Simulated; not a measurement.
# Cs2SbAgCl5, r2SCAN: a self-consistent calculation at fixed positions

Program: an electronic-structure code (development build), plane waves with its own PAW datasets. The cell is a crystal's, with a point defect. It was generated, and needn't be a real material.

## Input

Lengths are in Å, energies in eV and positions fractional. Keys for the starting density, mixing and convergence are left out.

```yaml
crystal:
  lattice:
    - [-0.065454, 4.982991, 5.218584]
    - [5.145976, -0.081447, 5.234577]
    - [5.254566, 5.107573, -0.190037]
  atoms:
    - { symbol: Cs, position: [0.224349, 0.266658, 0.258884] }
    - { symbol: Cs, position: [0.728615, 0.715643, 0.764014] }
    - { symbol: Sb, position: [0.96783, 0.020257, 0.987995] }
    - { symbol: Ag, position: [0.523644, 0.470281, 0.493814] }
    - { symbol: Cl, position: [0.794212, 0.256215, 0.203772] }
    - { symbol: Cl, position: [0.213943, 0.727177, 0.238951] }
    - { symbol: Cl, position: [0.24551, 0.781186, 0.726281] }
    - { symbol: Cl, position: [0.267054, 0.200913, 0.794241] }
    - { symbol: Cl, position: [0.739346, 0.767319, 0.236812] }
kpoints:
  mp_grid: { grid: [3, 3, 3], shift: [0.0, 0.0, 0.0] }
magnetization:
  spin_polarized: false
scf:
  occupations: { method: fermi_dirac }
  lower_state_search: "off"
hamiltonian:
  pseudopotentials: { kind: paw }
  xc: r2scan
total_charge: -1
basis:
  ecutwfc: 500
```

## Result

- Free energy: -30897.1622 eV per cell, -3433.0180 eV per atom (its zero depends on the PAW datasets)
- Energy extrapolated to zero smearing: -30897.1397 eV per cell
- Valence electrons: 88
- k-points at the start of the run: 14
- Spin: not polarised

Electrons near each atom are the smooth valence density's integral over a sphere (radii in Å: Cs 1.40, Sb 1.40, Ag 1.40, Cl 1.28). The spheres may overlap, only waves up to 11 Å⁻¹ are summed, and the values aren't ionic charges.

| Atom | Electrons |
|---|---|
| Cs 1 | 6.71 |
| Cs 2 | 6.70 |
| Sb 3 | 13.12 |
| Ag 4 | 17.94 |
| Cl 5 | 6.35 |
| Cl 6 | 6.29 |
| Cl 7 | 6.27 |
| Cl 8 | 6.27 |
| Cl 9 | 6.28 |

Long-wave Fourier components of the smooth valence density, as its integral over the cell times exp(-iG·r), in electrons:

| h k l | d, Å | Re | Im |
|---|---|---|---|
| 0 0 1 | 6.178 | -0.70 | -5.58 |
| 0 1 0 | 6.013 | -3.64 | 1.12 |
| 1 0 0 | 5.983 | -2.10 | -0.93 |
| 1 1 1 | 5.889 | -0.95 | -4.38 |
| 1 1 0 | 5.316 | 22.2 | -2.44 |
| 0 1 1 | 5.231 | 22.2 | 3.34 |
| 1 0 1 | 5.083 | 32.3 | -1.20 |
| 1 0 -1 | 3.791 | 20.2 | 3.56 |
| 0 1 -1 | 3.748 | 28.4 | -3.94 |
| 1 2 1 | 3.669 | 18.0 | 8.50 |
| 1 1 2 | 3.659 | 28.2 | -0.46 |
| 1 -1 0 | 3.632 | 26.3 | -1.97 |
| 2 1 1 | 3.604 | 27.6 | 1.05 |
| 1 1 -1 | 3.256 | -7.55 | 2.37 |

This state isn't known to be the ground state.
